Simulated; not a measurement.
# Er4Hg12, r2SCAN: a self-consistent calculation at fixed positions

Program: an electronic-structure code (development build), plane waves with its own PAW datasets. The cell is a slab in vacuum. It was generated, and needn't be a real material.

## Input

Lengths are in Å, energies in eV and positions fractional. Keys for the starting density, mixing and convergence are left out.

```yaml
crystal:
  lattice:
    - [4.551808, 0.0, 0.0]
    - [0.014815, -4.585799, 0.0]
    - [0.0, 0.0, 28.823748]
  atoms:
    - { symbol: Er, position: [0.924551, 0.072851, 0.117515] }
    - { symbol: Er, position: [0.037646, 0.995843, 0.279896] }
    - { symbol: Er, position: [0.973978, 0.994702, 0.442508] }
    - { symbol: Er, position: [0.875558, 0.963493, 0.603561] }
    - { symbol: Hg, position: [0.54658, 0.99324, 0.043621] }
    - { symbol: Hg, position: [0.523272, 0.915279, 0.201144] }
    - { symbol: Hg, position: [0.520553, 0.981335, 0.36563] }
    - { symbol: Hg, position: [0.508181, 0.041175, 0.517129] }
    - { symbol: Hg, position: [0.016741, 0.507455, 0.038131] }
    - { symbol: Hg, position: [0.975891, 0.489049, 0.210038] }
    - { symbol: Hg, position: [0.020535, 0.451316, 0.351222] }
    - { symbol: Hg, position: [0.930813, 0.471947, 0.516862] }
    - { symbol: Hg, position: [0.501389, 0.506093, 0.109268] }
    - { symbol: Hg, position: [0.490331, 0.537157, 0.277071] }
    - { symbol: Hg, position: [0.474224, 0.616914, 0.446297] }
    - { symbol: Hg, position: [0.504412, 0.50375, 0.604744] }
kpoints:
  mp_grid: { grid: [4, 4, 1], shift: [0.0, 0.0, 0.0] }
magnetization:
  spin_polarized: false
scf:
  occupations: { method: fermi_dirac }
  lower_state_search: standard
hamiltonian:
  pseudopotentials: { kind: paw }
  xc: r2scan
basis:
  ecutwfc: 500
```

## Result

- Free energy: -214322.9908 eV per cell, -13395.1869 eV per atom (its zero depends on the PAW datasets)
- Energy extrapolated to zero smearing: -214322.1542 eV per cell
- Valence electrons: 328
- k-points at the start of the run: 10
- Spin: not polarised

Electrons near each atom are the smooth valence density's integral over a sphere (radii in Å: Er 1.40, Hg 1.40). The spheres may overlap, only waves up to 11 Å⁻¹ are summed, and the values aren't ionic charges.

| Atom | Electrons |
|---|---|
| Er 1 | 20.02 |
| Er 2 | 20.00 |
| Er 3 | 20.02 |
| Er 4 | 19.97 |
| Hg 5 | 18.63 |
| Hg 6 | 18.67 |
| Hg 7 | 18.64 |
| Hg 8 | 18.70 |
| Hg 9 | 18.57 |
| Hg 10 | 18.67 |
| Hg 11 | 18.63 |
| Hg 12 | 18.67 |
| Hg 13 | 18.70 |
| Hg 14 | 18.70 |
| Hg 15 | 18.73 |
| Hg 16 | 18.66 |

Long-wave Fourier components of the smooth valence density, as the integral over the cell of the density times exp(-iG·r), in electrons:

| h k l | d, Å | Re | Im |
|---|---|---|---|
| 0 0 1 | 28.824 | -63.4 | -132 |
| 0 0 2 | 14.412 | 40.6 | -49.4 |
| 0 0 3 | 9.608 | -9.14 | -3.15 |
| 0 0 4 | 7.206 | 0.83 | -45.8 |
| 0 0 5 | 5.765 | 3.94 | -37.1 |
| 0 0 6 | 4.804 | -23.4 | 5.47 |
| 0 1 0 | 4.586 | 7.24 | 11.3 |
| 1 0 0 | 4.552 | -1.76 | 31.8 |
| 0 1 1 | 4.529 | -3.29 | -10.6 |
| 0 1 -1 | 4.529 | -14.4 | -6.03 |
| 1 0 1 | 4.496 | -0.17 | -12.9 |
| 1 0 -1 | 4.496 | 5.09 | -1.14 |
| 0 1 2 | 4.370 | 0.35 | -0.08 |
| 0 1 -2 | 4.370 | 11.0 | -8.79 |

This state isn't known to be the ground state. Spin polarisation was switched off, and a magnetic state may lie much lower.
